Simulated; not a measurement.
# KTmS2, LDA: a self-consistent calculation at fixed positions

Program: an electronic-structure code (development build), plane waves with its own PAW datasets. The cell is a known structure type with other elements put in, at an estimated volume. It was generated, and needn't be a real material.

## Input

Lengths are in Å, energies in eV and positions fractional. Keys for the starting density, mixing and convergence are left out.

```yaml
crystal:
  lattice:
    - [3.984487, 0.0, 0.0]
    - [-1.992243, 3.450668, 0.0]
    - [-1.992243, 1.150223, 7.246633]
  atoms:
    - { symbol: K, position: [0.0, 0.0, 0.0] }
    - { symbol: Tm, position: [0.5, 0.5, 0.5] }
    - { symbol: S, position: [0.2343, 0.7657, 0.7029] }
    - { symbol: S, position: [0.7657, 0.2343, 0.2971] }
kpoints:
  mp_grid: { grid: [5, 5, 3], shift: [0.0, 0.0, 0.5] }
magnetization:
  spin_polarized: false
scf:
  occupations: { method: cold, width: 0.1265 }
  lower_state_search: "off"
hamiltonian:
  pseudopotentials: { kind: paw }
  xc: lda
basis:
  ecutwfc: 420
```

## Result

- Free energy: -15924.0665 eV per cell, -3981.0166 eV per atom (its zero depends on the PAW datasets)
- Energy extrapolated to zero smearing: -15924.0982 eV per cell
- Valence electrons: 44
- k-points at the start of the run: 24
- Spin: not polarised

Electrons near each atom are the smooth valence density's integral over a sphere (radii in Å: K 1.40, Tm 1.40, S 1.32). The spheres may overlap, only waves up to 11 Å⁻¹ are summed, and the values aren't ionic charges.

| Atom | Electrons |
|---|---|
| K 1 | 7.89 |
| Tm 2 | 20.87 |
| S 3 | 5.31 |
| S 4 | 5.31 |

Long-wave Fourier components of the smooth valence density, as its integral over the cell times exp(-iG·r), in electrons:

| h k l | d, Å | Re | Im |
|---|---|---|---|
| 0 0 1 | 7.247 | -16.3 | 0.00 |
| 0 0 2 | 3.623 | 17.3 | 0.00 |
| 0 1 0 | 3.408 | -10.5 | 0.00 |
| 1 -1 -1 | 3.408 | -10.5 | 0.00 |
| 1 0 0 | 3.408 | -10.5 | 0.00 |
| 0 1 1 | 3.289 | 15.9 | 0.00 |
| 1 0 -1 | 3.289 | 15.9 | 0.00 |
| 1 -1 0 | 3.289 | 15.9 | 0.00 |
| 0 1 -1 | 2.913 | 25.0 | 0.00 |
| 1 0 1 | 2.913 | 25.0 | 0.00 |
| 1 -1 -2 | 2.913 | 25.0 | 0.00 |
| 0 1 2 | 2.703 | -8.16 | 0.00 |
| 1 0 -2 | 2.703 | -8.16 | 0.00 |
| 1 -1 1 | 2.703 | -8.16 | 0.00 |

This state isn't known to be the ground state.
